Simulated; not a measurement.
# CdNa4P2, PBE: a self-consistent calculation at fixed positions

Program: an electronic-structure code (development build), plane waves with its own PAW datasets. The cell is strained, with displaced atoms. It was generated, and needn't be a real material.

## Input

Lengths are in Å, energies in eV and positions fractional. Keys for the starting density, mixing and convergence are left out.

```yaml
crystal:
  lattice:
    - [2.775008, 4.979658, -0.075147]
    - [-2.940676, 5.075307, 0.044363]
    - [-3.074672, 1.695508, 8.770128]
  atoms:
    - { symbol: Cd, position: [0.017403, 0.002236, 0.982586] }
    - { symbol: Na, position: [0.286317, 0.252132, 0.161127] }
    - { symbol: Na, position: [0.641033, 0.729115, 0.821257] }
    - { symbol: P, position: [0.101914, 0.874103, 0.251353] }
    - { symbol: P, position: [0.852734, 0.238404, 0.715283] }
    - { symbol: Na, position: [0.221965, 0.58421, 0.599942] }
    - { symbol: Na, position: [0.815266, 0.413776, 0.377626] }
kpoints:
  mp_grid: { grid: [4, 4, 2], shift: [0.5, 0.5, 0.5] }
magnetization:
  spin_polarized: false
scf:
  occupations: { method: fermi_dirac }
  lower_state_search: "off"
hamiltonian:
  pseudopotentials: { kind: paw }
  xc: pbe
basis:
  ecutwfc: 420
```

## Result

- Free energy: -15712.6024 eV per cell, -2244.6575 eV per atom (its zero depends on the PAW datasets)
- Energy extrapolated to zero smearing: -15712.6001 eV per cell
- Valence electrons: 66
- k-points at the start of the run: 16
- Spin: not polarised

Electrons near each atom are the smooth valence density's integral over a sphere (radii in Å: Cd 1.40, Na 1.40, P 1.39). The spheres may overlap, only waves up to 11 Å⁻¹ are summed, and the values aren't ionic charges.

| Atom | Electrons |
|---|---|
| Cd 1 | 18.92 |
| Na 2 | 8.19 |
| Na 3 | 8.16 |
| P 4 | 4.31 |
| P 5 | 4.33 |
| Na 6 | 8.16 |
| Na 7 | 8.15 |

Long-wave Fourier components of the smooth valence density, as its integral over the cell times exp(-iG·r), in electrons:

| h k l | d, Å | Re | Im |
|---|---|---|---|
| 0 0 1 | 8.710 | 12.9 | 1.48 |
| 0 1 1 | 4.978 | 14.3 | -1.19 |
| 1 1 0 | 4.942 | 14.5 | -7.75 |
| 1 0 0 | 4.776 | 19.5 | -3.14 |
| 1 1 1 | 4.679 | 6.44 | 0.18 |
| 0 1 0 | 4.647 | 5.17 | -1.42 |
| 1 0 -1 | 4.645 | 16.6 | 0.41 |
| 0 0 2 | 4.355 | 3.98 | 1.62 |
| 0 1 2 | 4.056 | 5.34 | 2.49 |
| 1 1 -1 | 3.997 | 6.86 | -6.81 |
| 1 0 1 | 3.843 | 3.01 | -5.36 |
| 1 0 -2 | 3.646 | 37.6 | -6.48 |
| 1 1 2 | 3.609 | 35.5 | 6.76 |
| 0 1 -1 | 3.567 | 36.2 | -0.56 |

This state isn't known to be the ground state.
